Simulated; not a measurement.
# KYb2F7, r2SCAN: a self-consistent calculation at fixed positions

Program: an electronic-structure code (development build), plane waves with its own PAW datasets. The cell is disordered. It was generated, and needn't be a real material.

## Input

Lengths are in Å, energies in eV and positions fractional. Keys for the starting density, mixing and convergence are left out.

```yaml
crystal:
  lattice:
    - [4.962621, 0.827609, 0.266947]
    - [-0.76693, 6.422704, -0.546707]
    - [0.027191, 1.733021, 5.387871]
  atoms:
    - { symbol: K, position: [0.159837, 0.884935, 0.630179] }
    - { symbol: Yb, position: [0.375947, 0.231959, 0.034163] }
    - { symbol: Yb, position: [0.693506, 0.607831, 0.292075] }
    - { symbol: F, position: [0.109624, 0.868586, 0.147859] }
    - { symbol: F, position: [0.879457, 0.374502, 0.941755] }
    - { symbol: F, position: [0.234271, 0.622761, 0.084148] }
    - { symbol: F, position: [0.662194, 0.031406, 0.411425] }
    - { symbol: F, position: [0.182751, 0.444114, 0.381666] }
    - { symbol: F, position: [0.839909, 0.018189, 0.004742] }
    - { symbol: F, position: [0.577643, 0.599663, 0.769904] }
kpoints:
  mp_grid: { grid: [4, 3, 4], shift: [0.0, 0.5, 0.5] }
magnetization:
  spin_polarized: false
scf:
  occupations: { method: fermi_dirac }
  lower_state_search: standard
hamiltonian:
  pseudopotentials: { kind: paw }
  xc: r2scan
basis:
  ecutwfc: 500
```

## Result

- Free energy: -34825.4102 eV per cell, -3482.5410 eV per atom (its zero depends on the PAW datasets)
- Energy extrapolated to zero smearing: -34825.1609 eV per cell
- Valence electrons: 106
- k-points at the start of the run: 24
- Spin: not polarised

Electrons near each atom are the smooth valence density's integral over a sphere (radii in Å: K 1.40, Yb 1.40, F 0.96). The spheres may overlap, only waves up to 11 Å⁻¹ are summed, and the values aren't ionic charges.

| Atom | Electrons |
|---|---|
| K 1 | 7.81 |
| Yb 2 | 21.65 |
| Yb 3 | 21.63 |
| F 4 | 6.64 |
| F 5 | 6.66 |
| F 6 | 6.68 |
| F 7 | 6.66 |
| F 8 | 6.68 |
| F 9 | 6.64 |
| F 10 | 6.67 |

Long-wave Fourier components of the smooth valence density, as the integral over the cell of the density times exp(-iG·r), in electrons:

| h k l | d, Å | Re | Im |
|---|---|---|---|
| 0 1 0 | 6.328 | -12.0 | 1.55 |
| 0 0 1 | 5.491 | 22.6 | -26.7 |
| 1 0 0 | 5.009 | -10.2 | 1.16 |
| 0 1 1 | 4.687 | 7.82 | -10.1 |
| 1 1 0 | 3.964 | -4.60 | 1.21 |
| 1 0 1 | 3.897 | 3.92 | -8.58 |
| 1 -1 0 | 3.892 | 19.9 | -14.6 |
| 0 1 -1 | 3.760 | -3.99 | -28.3 |
| 1 1 1 | 3.604 | 3.32 | 23.9 |
| 1 0 -1 | 3.531 | -8.05 | -14.9 |
| 1 -1 -1 | 3.266 | 9.74 | -0.63 |
| 0 2 0 | 3.164 | 4.53 | -14.6 |
| 1 -1 1 | 3.092 | 0.00 | -18.6 |
| 0 2 1 | 3.046 | -33.3 | -5.20 |

This state isn't known to be the ground state.
